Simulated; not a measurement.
# TiSi2, r2SCAN: a self-consistent calculation at fixed positions

Program: an electronic-structure code (development build), plane waves with its own PAW datasets. The cell is strained, with displaced atoms. It was generated, and needn't be a real material.

## Input

Lengths are in Å, energies in eV and positions fractional. Keys for the starting density, mixing and convergence are left out.

```yaml
crystal:
  lattice:
    - [-2.355595, 2.396392, 0.040437]
    - [2.276806, 0.003809, 4.538212]
    - [2.200712, 2.252884, 0.039122]
  atoms:
    - { symbol: Ti, position: [0.930692, 0.983168, 0.019374] }
    - { symbol: Si, position: [0.258668, 0.630398, 0.718463] }
    - { symbol: Si, position: [0.708865, 0.295715, 0.448816] }
kpoints:
  mp_grid: { grid: [6, 4, 6], shift: [0.5, 0.0, 0.5] }
magnetization:
  spin_polarized: false
scf:
  occupations: { method: fermi_dirac }
  lower_state_search: "off"
hamiltonian:
  pseudopotentials: { kind: paw }
  xc: r2scan
basis:
  ecutwfc: 500
```

## Result

- Free energy: -3782.5628 eV per cell, -1260.8543 eV per atom (its zero depends on the PAW datasets)
- Energy extrapolated to zero smearing: -3782.5318 eV per cell
- Valence electrons: 20
- k-points at the start of the run: 72
- Spin: not polarised

Electrons near each atom are the smooth valence density's integral over a sphere (radii in Å: Ti 1.40, Si 1.40). The spheres may overlap, only waves up to 11 Å⁻¹ are summed, and the values aren't ionic charges.

| Atom | Electrons |
|---|---|
| Ti 1 | 11.01 |
| Si 2 | 3.28 |
| Si 3 | 3.47 |

Long-wave Fourier components of the smooth valence density, as its integral over the cell times exp(-iG·r), in electrons:

| h k l | d, Å | Re | Im |
|---|---|---|---|
| 0 1 0 | 4.537 | 7.17 | 0.44 |
| 1 0 0 | 3.175 | 6.59 | 3.25 |
| 1 -1 0 | 3.126 | 5.24 | 2.73 |
| 0 1 1 | 2.996 | 6.66 | 0.11 |
| 0 0 1 | 2.953 | 5.93 | -0.14 |
| 1 0 1 | 2.320 | 5.75 | 1.52 |
| 1 1 0 | 2.275 | 5.28 | 3.04 |
| 1 -1 -1 | 2.275 | 5.43 | 2.60 |
| 0 2 0 | 2.268 | 5.16 | 0.99 |
| 1 -2 0 | 2.222 | 5.49 | 1.06 |
| 0 2 1 | 2.207 | 5.75 | 0.44 |
| 0 1 -1 | 2.156 | 5.18 | 1.34 |
| 1 1 1 | 2.095 | 4.48 | 2.09 |
| 1 -1 1 | 2.038 | 4.73 | 0.90 |

This state isn't known to be the ground state.
